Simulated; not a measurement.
# As8YV5, r2SCAN: a self-consistent calculation at fixed positions

Program: an electronic-structure code (development build), plane waves with its own PAW datasets. The cell is a known structure type with other elements put in, at an estimated volume. It was generated, and needn't be a real material.

## Input

Lengths are in Å, energies in eV and positions fractional. Keys for the starting density, mixing and convergence are left out.

```yaml
crystal:
  lattice:
    - [0.0, 3.311179, 0.0]
    - [8.759427, -1.655589, 0.0]
    - [2.058608, 0.0, -8.293595]
  atoms:
    - { symbol: As, position: [0.2955, 0.519, 0.6589] }
    - { symbol: As, position: [0.7765, 0.481, 0.3411] }
    - { symbol: "Y", position: [0.0, 0.0, 0.0] }
    - { symbol: V, position: [0.555, 0.0, 0.5] }
    - { symbol: V, position: [0.1947, 0.3014, 0.5088] }
    - { symbol: V, position: [0.8933, 0.6986, 0.4912] }
    - { symbol: As, position: [0.6219, 0.1698, 0.6832] }
    - { symbol: As, position: [0.4521, 0.8302, 0.3168] }
    - { symbol: As, position: [0.7024, 0.3228, 0.9987] }
    - { symbol: As, position: [0.3796, 0.6772, 0.0013] }
    - { symbol: V, position: [0.8296, 0.5812, 0.8538] }
    - { symbol: V, position: [0.2484, 0.4188, 0.1462] }
    - { symbol: As, position: [0.9471, 0.8522, 0.6756] }
    - { symbol: As, position: [0.0949, 0.1478, 0.3244] }
kpoints:
  mp_grid: { grid: [6, 2, 2], shift: [0.5, 0.0, 0.5] }
magnetization:
  spin_polarized: false
scf:
  occupations: { method: fermi_dirac }
  lower_state_search: "off"
hamiltonian:
  pseudopotentials: { kind: paw }
  xc: r2scan
basis:
  ecutwfc: 500
```

## Result

- Free energy: -57367.0551 eV per cell, -4097.6468 eV per atom (its zero depends on the PAW datasets)
- Energy extrapolated to zero smearing: -57366.8745 eV per cell
- Valence electrons: 196
- k-points at the start of the run: 12
- Spin: not polarised

Electrons near each atom are the smooth valence density's integral over a sphere (radii in Å: As 1.40, Y 1.40, V 1.40). The spheres may overlap, only waves up to 11 Å⁻¹ are summed, and the values aren't ionic charges.

| Atom | Electrons |
|---|---|
| As 1 | 14.37 |
| As 2 | 14.37 |
| Y 3 | 8.73 |
| V 4 | 12.75 |
| V 5 | 12.68 |
| V 6 | 12.68 |
| As 7 | 14.40 |
| As 8 | 14.40 |
| As 9 | 14.44 |
| As 10 | 14.44 |
| V 11 | 12.68 |
| V 12 | 12.68 |
| As 13 | 14.50 |
| As 14 | 14.50 |

Long-wave Fourier components of the smooth valence density, as its integral over the cell times exp(-iG·r), in electrons:

| h k l | d, Å | Re | Im |
|---|---|---|---|
| 0 1 0 | 8.501 | -17.1 | 0.00 |
| 0 0 1 | 8.294 | -23.2 | 0.00 |
| 0 1 1 | 6.814 | -26.0 | 0.00 |
| 0 1 -1 | 5.329 | -9.70 | 0.00 |
| 0 2 0 | 4.251 | 0.62 | 0.00 |
| 0 2 1 | 4.218 | 16.2 | 0.00 |
| 0 0 2 | 4.147 | 15.6 | 0.00 |
| 0 1 2 | 4.141 | -10.4 | 0.00 |
| 0 2 -1 | 3.460 | -14.2 | 0.00 |
| 0 1 -2 | 3.417 | 5.95 | 0.00 |
| 0 2 2 | 3.407 | 1.79 | 0.00 |
| 1 0 0 | 3.250 | 0.32 | 4.02 |
| 1 -1 0 | 3.250 | 0.32 | 4.02 |
| 1 0 1 | 3.075 | -17.6 | 3.66 |

This state isn't known to be the ground state.
